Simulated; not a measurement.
# S8PbMo6, a composed functional: a self-consistent calculation at fixed positions

Program: an electronic-structure code (development build), plane waves with its own PAW datasets. The cell is strained, with displaced atoms. It was generated, and needn't be a real material.

## Input

Lengths are in Å, energies in eV and positions fractional. Keys for the starting density, mixing and convergence are left out.

```yaml
crystal:
  lattice:
    - [4.331831, 2.7077, 3.870545]
    - [-4.195492, 2.555842, 3.811865]
    - [-0.063344, -5.099718, 3.727148]
  atoms:
    - { symbol: S, position: [0.25691, 0.214024, 0.247793] }
    - { symbol: S, position: [0.754192, 0.765534, 0.748229] }
    - { symbol: S, position: [0.376923, 0.129768, 0.75275] }
    - { symbol: S, position: [0.734616, 0.392648, 0.141621] }
    - { symbol: S, position: [0.131855, 0.757893, 0.391581] }
    - { symbol: S, position: [0.641272, 0.873052, 0.250617] }
    - { symbol: S, position: [0.255348, 0.643404, 0.873556] }
    - { symbol: S, position: [0.858289, 0.269276, 0.634904] }
    - { symbol: Pb, position: [0.013626, 0.981674, 0.00556] }
    - { symbol: Mo, position: [0.245429, 0.413912, 0.568139] }
    - { symbol: Mo, position: [0.5678, 0.218698, 0.400862] }
    - { symbol: Mo, position: [0.423898, 0.551787, 0.210753] }
    - { symbol: Mo, position: [0.752414, 0.601339, 0.443248] }
    - { symbol: Mo, position: [0.424635, 0.764143, 0.594302] }
    - { symbol: Mo, position: [0.578196, 0.444623, 0.753224] }
kpoints:
  mp_grid: { grid: [3, 3, 3], shift: [0.0, 0.0, 0.0] }
magnetization:
  spin_polarized: false
scf:
  occupations: { method: gaussian, width: 0.2717 }
  lower_state_search: "off"
hamiltonian:
  pseudopotentials: { kind: paw }
  xc: { exchange: pbe, correlation: lyp }
basis:
  ecutwfc: 420
```

## Result

- Free energy: -48840.3096 eV per cell, -3256.0206 eV per atom (its zero depends on the PAW datasets)
- Energy extrapolated to zero smearing: -48840.1823 eV per cell
- Valence electrons: 146
- k-points at the start of the run: 14
- Spin: not polarised

Electrons near each atom are the smooth valence density's integral over a sphere (radii in Å: S 1.32, Pb 1.40, Mo 1.40). The spheres may overlap, only waves up to 11 Å⁻¹ are summed, and the values aren't ionic charges.

| Atom | Electrons |
|---|---|
| S 1 | 5.71 |
| S 2 | 5.80 |
| S 3 | 5.77 |
| S 4 | 5.92 |
| S 5 | 5.69 |
| S 6 | 5.84 |
| S 7 | 5.87 |
| S 8 | 5.81 |
| Pb 9 | 11.97 |
| Mo 10 | 13.42 |
| Mo 11 | 13.48 |
| Mo 12 | 13.34 |
| Mo 13 | 13.71 |
| Mo 14 | 13.66 |
| Mo 15 | 13.71 |

Long-wave Fourier components of the smooth valence density, as its integral over the cell times exp(-iG·r), in electrons:

| h k l | d, Å | Re | Im |
|---|---|---|---|
| 1 0 0 | 6.384 | -31.9 | -0.79 |
| 0 0 1 | 6.312 | -27.6 | 0.74 |
| 0 1 0 | 6.190 | -26.4 | 3.04 |
| 1 1 0 | 4.652 | 21.5 | 0.84 |
| 0 1 1 | 4.502 | 16.3 | -1.82 |
| 1 0 1 | 4.501 | 21.7 | -1.83 |
| 1 0 -1 | 4.477 | 15.4 | -2.18 |
| 0 1 -1 | 4.342 | 18.8 | 3.03 |
| 1 -1 0 | 4.261 | 20.3 | -3.54 |
| 1 1 1 | 3.802 | 22.4 | 0.80 |
| 1 1 -1 | 3.691 | 10.0 | -0.81 |
| 1 -1 -1 | 3.567 | 12.4 | 0.61 |
| 1 -1 1 | 3.498 | 7.35 | -1.77 |
| 2 0 0 | 3.192 | -2.03 | -1.13 |

This state isn't known to be the ground state.
